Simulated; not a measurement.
# O4Ni2Sr2, a composed functional: a self-consistent calculation at fixed positions

Program: an electronic-structure code (development build), plane waves with its own PAW datasets. The cell is a known structure type with other elements put in, at an estimated volume. It was generated, and needn't be a real material.

## Input

Lengths are in Å, energies in eV and positions fractional. Keys for the starting density, mixing and convergence are left out.

```yaml
crystal:
  lattice:
    - [3.569646, 0.0, 0.0]
    - [1.784823, -8.154123, 0.0]
    - [0.0, 0.0, -3.88144]
  atoms:
    - { symbol: O, position: [0.942, 0.116, 0.75] }
    - { symbol: O, position: [0.058, 0.884, 0.25] }
    - { symbol: O, position: [0.181, 0.638, 0.75] }
    - { symbol: O, position: [0.819, 0.362, 0.25] }
    - { symbol: Ni, position: [0.062, 0.876, 0.75] }
    - { symbol: Ni, position: [0.938, 0.124, 0.25] }
    - { symbol: Sr, position: [0.32, 0.36, 0.75] }
    - { symbol: Sr, position: [0.68, 0.64, 0.25] }
kpoints:
  mp_grid: { grid: [3, 1, 3], shift: [0, 0, 0] }
magnetization:
  spin_polarized: false
scf:
  occupations: { method: fermi_dirac, width: 0.0583 }
hamiltonian:
  pseudopotentials: { kind: paw }
  xc: { exchange: pbe, correlation: pbe, exx: { coeff: 0.32 } }
basis:
  ecutwfc: 420
```

## Result

The hybrid ran on the mesh above. Its free energy and density were then corrected to a 5×3×5 mesh, by adding the change that a PBE run showed between the two meshes.

- Free energy: -21044.2725 eV per cell, -2630.5341 eV per atom (its zero depends on the PAW datasets)
- Valence electrons: 80
- k-points at the start of the run: 4
- Spin: not polarised

Electrons near each atom are the smooth valence density's integral over a sphere (radii in Å: O 0.95, Ni 1.38, Sr 1.40). The spheres may overlap, only waves up to 11 Å⁻¹ are summed, and the values aren't ionic charges.

| Atom | Electrons |
|---|---|
| O 1 | 5.72 |
| O 2 | 5.72 |
| O 3 | 5.73 |
| O 4 | 5.73 |
| Ni 5 | 17.96 |
| Ni 6 | 17.96 |
| Sr 7 | 8.15 |
| Sr 8 | 8.15 |

Long-wave Fourier components of the smooth valence density, as its integral over the cell times exp(-iG·r), in electrons:

| h k l | d, Å | Re | Im |
|---|---|---|---|
| 0 1 0 | 8.154 | 14.5 | 0.00 |
| 0 2 0 | 4.077 | -2.52 | 0.00 |
| 0 1 1 | 3.505 | -12.8 | 0.00 |
| 0 1 -1 | 3.505 | 12.8 | 0.00 |
| 1 0 0 | 3.487 | 35.1 | 0.00 |
| 1 1 0 | 3.487 | 35.1 | 0.00 |
| 1 2 0 | 2.984 | 14.7 | 0.00 |
| 1 -1 0 | 2.984 | 14.7 | 0.00 |
| 0 2 1 | 2.811 | -17.3 | 0.00 |
| 0 2 -1 | 2.811 | 17.3 | 0.00 |
| 0 3 0 | 2.718 | -8.25 | 0.00 |
| 1 0 1 | 2.594 | 21.1 | 0.00 |
| 1 0 -1 | 2.594 | -21.1 | 0.00 |
| 1 1 1 | 2.594 | -21.1 | 0.00 |

This state isn't known to be the ground state.
